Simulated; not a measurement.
# Ge4Ag4Li8, PBE: a self-consistent calculation at fixed positions

Program: an electronic-structure code (development build), plane waves with its own PAW datasets. The cell is a slab in vacuum. It was generated, and needn't be a real material.

## Input

Lengths are in Å, energies in eV and positions fractional. Keys for the starting density, mixing and convergence are left out.

```yaml
crystal:
  lattice:
    - [14.43772, 0.0, 0.0]
    - [0.678599, -4.392047, 0.0]
    - [0.0, 0.0, 15.651117]
  atoms:
    - { symbol: Ge, position: [0.825159, 0.241458, 0.235259] }
    - { symbol: Ge, position: [0.134632, 0.081893, 0.097395] }
    - { symbol: Ge, position: [0.572202, 0.415812, 0.060256] }
    - { symbol: Ge, position: [0.417626, 0.428717, 0.039757] }
    - { symbol: Ag, position: [0.881841, 0.694245, 0.153618] }
    - { symbol: Ag, position: [0.076282, 0.596793, 0.18047] }
    - { symbol: Ag, position: [0.642338, 0.363957, 0.237485] }
    - { symbol: Ag, position: [0.33388, 0.988571, 0.123841] }
    - { symbol: Li, position: [0.776192, 0.28948, 0.071252] }
    - { symbol: Li, position: [0.226169, 0.526351, 0.025542] }
    - { symbol: Li, position: [0.703585, 0.797234, 0.137004] }
    - { symbol: Li, position: [0.274233, 0.555333, 0.189051] }
    - { symbol: Li, position: [0.458816, 0.44821, 0.204146] }
    - { symbol: Li, position: [0.506379, 0.92349, 0.138132] }
    - { symbol: Li, position: [0.026603, 0.616345, 0.005997] }
    - { symbol: Li, position: [0.957242, 0.211162, 0.081139] }
kpoints:
  mp_grid: { grid: [2, 4, 1], shift: [0.5, 0.0, 0.0] }
magnetization:
  spin_polarized: false
scf:
  occupations: { method: fermi_dirac }
  lower_state_search: "off"
hamiltonian:
  pseudopotentials: { kind: paw }
  xc: pbe
basis:
  ecutwfc: 420
```

## Result

- Free energy: -49176.4571 eV per cell, -3073.5286 eV per atom (its zero depends on the PAW datasets)
- Energy extrapolated to zero smearing: -49176.3400 eV per cell
- Valence electrons: 156
- k-points at the start of the run: 4
- Spin: not polarised

Electrons near each atom are the smooth valence density's integral over a sphere (radii in Å: Ge 1.40, Ag 1.40, Li 1.40). The spheres may overlap, only waves up to 11 Å⁻¹ are summed, and the values aren't ionic charges.

| Atom | Electrons |
|---|---|
| Ge 1 | 12.68 |
| Ge 2 | 12.76 |
| Ge 3 | 12.91 |
| Ge 4 | 12.91 |
| Ag 5 | 18.11 |
| Ag 6 | 17.99 |
| Ag 7 | 17.99 |
| Ag 8 | 18.05 |
| Li 9 | 2.58 |
| Li 10 | 2.51 |
| Li 11 | 2.64 |
| Li 12 | 2.65 |
| Li 13 | 2.68 |
| Li 14 | 2.82 |
| Li 15 | 2.45 |
| Li 16 | 2.79 |

Long-wave Fourier components of the smooth valence density, as its integral over the cell times exp(-iG·r), in electrons:

| h k l | d, Å | Re | Im |
|---|---|---|---|
| 0 0 1 | 15.651 | 88.6 | -107 |
| 1 0 0 | 14.268 | -0.19 | 3.25 |
| 1 0 1 | 10.544 | 7.25 | -22.3 |
| 1 0 -1 | 10.544 | -17.5 | -6.48 |
| 0 0 2 | 7.826 | -19.0 | -95.2 |
| 2 0 0 | 7.134 | 4.58 | 0.75 |
| 1 0 2 | 6.861 | -29.7 | -34.8 |
| 1 0 -2 | 6.861 | -5.37 | -20.5 |
| 2 0 1 | 6.492 | 8.73 | 8.30 |
| 2 0 -1 | 6.492 | 11.5 | 1.57 |
| 2 0 2 | 5.272 | 20.6 | 0.96 |
| 2 0 -2 | 5.272 | 7.13 | 10.5 |
| 0 0 3 | 5.217 | -42.8 | -21.6 |
| 1 0 3 | 4.900 | -57.2 | 7.29 |

This state isn't known to be the ground state.
